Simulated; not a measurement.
# V3NaBi2, r2SCAN with spin-orbit coupling: a self-consistent calculation at fixed positions

Program: an electronic-structure code (development build), plane waves with its own PAW datasets. The cell is a known structure type with other elements put in, at an estimated volume. It was generated, and needn't be a real material.

## Input

Lengths are in Å, energies in eV and positions fractional. Keys for the starting density, mixing and convergence are left out.

```yaml
crystal:
  lattice:
    - [2.32286, 4.023306, 0.0]
    - [-2.32286, 4.023306, 0.0]
    - [0.0, 0.0, 7.371792]
  atoms:
    - { symbol: V, position: [0.3333, 0.3334, 0.648], spin: 2, spin_axis: [0.0, 0.0, 1.0] }
    - { symbol: V, position: [0.6667, 0.6666, 0.352], spin: 2, spin_axis: [0.0, 0.0, 1.0] }
    - { symbol: V, position: [0.0, 0.0, 0.5], spin: 2, spin_axis: [0.0, 0.0, 1.0] }
    - { symbol: Na, position: [0.0, 0.0, 0.0] }
    - { symbol: Bi, position: [0.3333, 0.3334, 0.24792] }
    - { symbol: Bi, position: [0.6667, 0.6666, 0.75208] }
kpoints:
  mp_grid: { grid: [5, 5, 3], shift: [0.0, 0.0, 0.5] }
magnetization:
  noncollinear: true
  spin_orbit: true
scf:
  occupations: { method: fermi_dirac, width: 0.0149 }
hamiltonian:
  pseudopotentials: { kind: paw_fr }
  xc: r2scan
basis:
  ecutwfc: 500
```

## Result

- Free energy: -34991.5274 eV per cell, -5831.9212 eV per atom (its zero depends on the PAW datasets)
- Energy extrapolated to zero smearing: -34991.5269 eV per cell
- Valence electrons: 78
- k-points at the start of the run: 24
- Spin: spinor wavefunctions
- Total spin moment of the cell: about (0.0, 0.0, 4.0) μB

Electrons near each atom are the smooth valence density's integral over a sphere (radii in Å: V 1.40, Na 1.40, Bi 1.40). The spheres may overlap, only waves up to 11 Å⁻¹ are summed, and the values aren't ionic charges. The spin moments are the program's own, under a smooth weight round each atom that overlaps its neighbours', so an atom can show some of a neighbour's spin and they needn't add up to the total.

| Atom | Electrons | Spin moment (x, y, z), μB |
|---|---|---|
| V 1 | 12.00 | 0.00, 0.00, 2.37 |
| V 2 | 12.00 | 0.00, 0.00, 2.37 |
| V 3 | 11.84 | 0.00, 0.00, -1.71 |
| Na 4 | 8.25 | 0.00, 0.00, 0.01 |
| Bi 5 | 13.07 | 0.00, 0.00, -0.02 |
| Bi 6 | 13.07 | 0.00, 0.00, -0.02 |

Long-wave Fourier components of the smooth valence density, as its integral over the cell times exp(-iG·r), in electrons:

| h k l | d, Å | Re | Im |
|---|---|---|---|
| 0 0 1 | 7.372 | -17.5 | 0.00 |
| 0 1 0 | 4.023 | -2.98 | 0.00 |
| 1 0 0 | 4.023 | -2.95 | 0.00 |
| 1 1 0 | 4.023 | -2.95 | 0.00 |
| 0 0 2 | 3.686 | -8.01 | 0.00 |
| 0 1 -1 | 3.532 | 6.47 | 0.00 |
| 1 0 -1 | 3.532 | 6.47 | 0.00 |
| 1 1 1 | 3.532 | 6.47 | 0.00 |
| 0 1 2 | 2.718 | 10.0 | 0.00 |
| 0 1 -2 | 2.718 | 36.6 | 0.00 |
| 1 0 2 | 2.718 | 10.0 | 0.00 |
| 1 0 -2 | 2.718 | 36.6 | 0.00 |
| 1 1 2 | 2.718 | 36.6 | 0.00 |
| 1 1 -2 | 2.718 | 10.0 | 0.00 |

This state isn't known to be the ground state.
